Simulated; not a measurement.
# Ba2YPd3O7, a composed functional: a self-consistent calculation at fixed positions

Program: an electronic-structure code (development build), plane waves with its own PAW datasets. The cell is a known structure type with other elements put in, at an estimated volume. It was generated, and needn't be a real material.

## Input

Lengths are in Å, energies in eV and positions fractional. Keys for the starting density, mixing and convergence are left out.

```yaml
crystal:
  lattice:
    - [3.8709101, 0.0, 0.0]
    - [0.0, 3.93974758, 0.0]
    - [0.0, 0.0, 11.81122046]
  atoms:
    - { symbol: Ba, position: [0.5, 0.5, 0.1837] }
    - { symbol: Ba, position: [0.5, 0.5, 0.8163] }
    - { symbol: "Y", position: [0.5, 0.5, 0.5] }
    - { symbol: Pd, position: [0.0, 0.0, 0.0] }
    - { symbol: Pd, position: [0.0, 0.0, 0.3546] }
    - { symbol: Pd, position: [0.0, 0.0, 0.6454] }
    - { symbol: O, position: [0.0, 0.0, 0.1593] }
    - { symbol: O, position: [0.0, 0.0, 0.8407] }
    - { symbol: O, position: [0.5, 0.0, 0.378] }
    - { symbol: O, position: [0.5, 0.0, 0.622] }
    - { symbol: O, position: [0.0, 0.5, 0.3772] }
    - { symbol: O, position: [0.0, 0.5, 0.6228] }
    - { symbol: O, position: [0.0, 0.5, 0.0] }
kpoints:
  mp_grid: { grid: [5, 5, 2], shift: [0.5, 0.5, 0.0] }
magnetization:
  spin_polarized: false
scf:
  occupations: { method: methfessel_paxton, width: 0.0206 }
  lower_state_search: "off"
hamiltonian:
  pseudopotentials: { kind: paw }
  xc: { exchange: rpbe, correlation: lyp }
basis:
  ecutwfc: 420
```

## Result

- Free energy: -40688.1932 eV per cell, -3129.8610 eV per atom (its zero depends on the PAW datasets)
- Energy extrapolated to zero smearing: -40688.1933 eV per cell
- Valence electrons: 127
- k-points at the start of the run: 18
- Spin: not polarised

Electrons near each atom are the smooth valence density's integral over a sphere (radii in Å: Ba 1.40, Y 1.40, Pd 1.40, O 0.95). The spheres may overlap, only waves up to 11 Å⁻¹ are summed, and the values aren't ionic charges.

| Atom | Electrons |
|---|---|
| Ba 1 | 7.42 |
| Ba 2 | 7.42 |
| Y 3 | 8.87 |
| Pd 4 | 18.05 |
| Pd 5 | 17.87 |
| Pd 6 | 17.87 |
| O 7 | 5.72 |
| O 8 | 5.72 |
| O 9 | 5.78 |
| O 10 | 5.78 |
| O 11 | 5.76 |
| O 12 | 5.76 |
| O 13 | 5.70 |

Long-wave Fourier components of the smooth valence density, as its integral over the cell times exp(-iG·r), in electrons:

| h k l | d, Å | Re | Im |
|---|---|---|---|
| 0 0 1 | 11.811 | -11.4 | 0.00 |
| 0 0 2 | 5.906 | 8.32 | 0.00 |
| 0 1 0 | 3.940 | 29.2 | 0.00 |
| 0 0 3 | 3.937 | 30.8 | 0.00 |
| 1 0 0 | 3.871 | 39.4 | 0.00 |
| 1 0 1 | 3.678 | 10.1 | 0.00 |
| 1 0 -1 | 3.678 | 10.1 | 0.00 |
| 0 1 2 | 3.277 | -2.92 | 0.00 |
| 0 1 -2 | 3.277 | -2.92 | 0.00 |
| 1 0 2 | 3.237 | 6.19 | 0.00 |
| 1 0 -2 | 3.237 | 6.19 | 0.00 |
| 0 0 4 | 2.953 | -22.9 | 0.00 |
| 0 1 3 | 2.785 | 28.4 | 0.00 |
| 0 1 -3 | 2.785 | 28.4 | 0.00 |

This state isn't known to be the ground state.
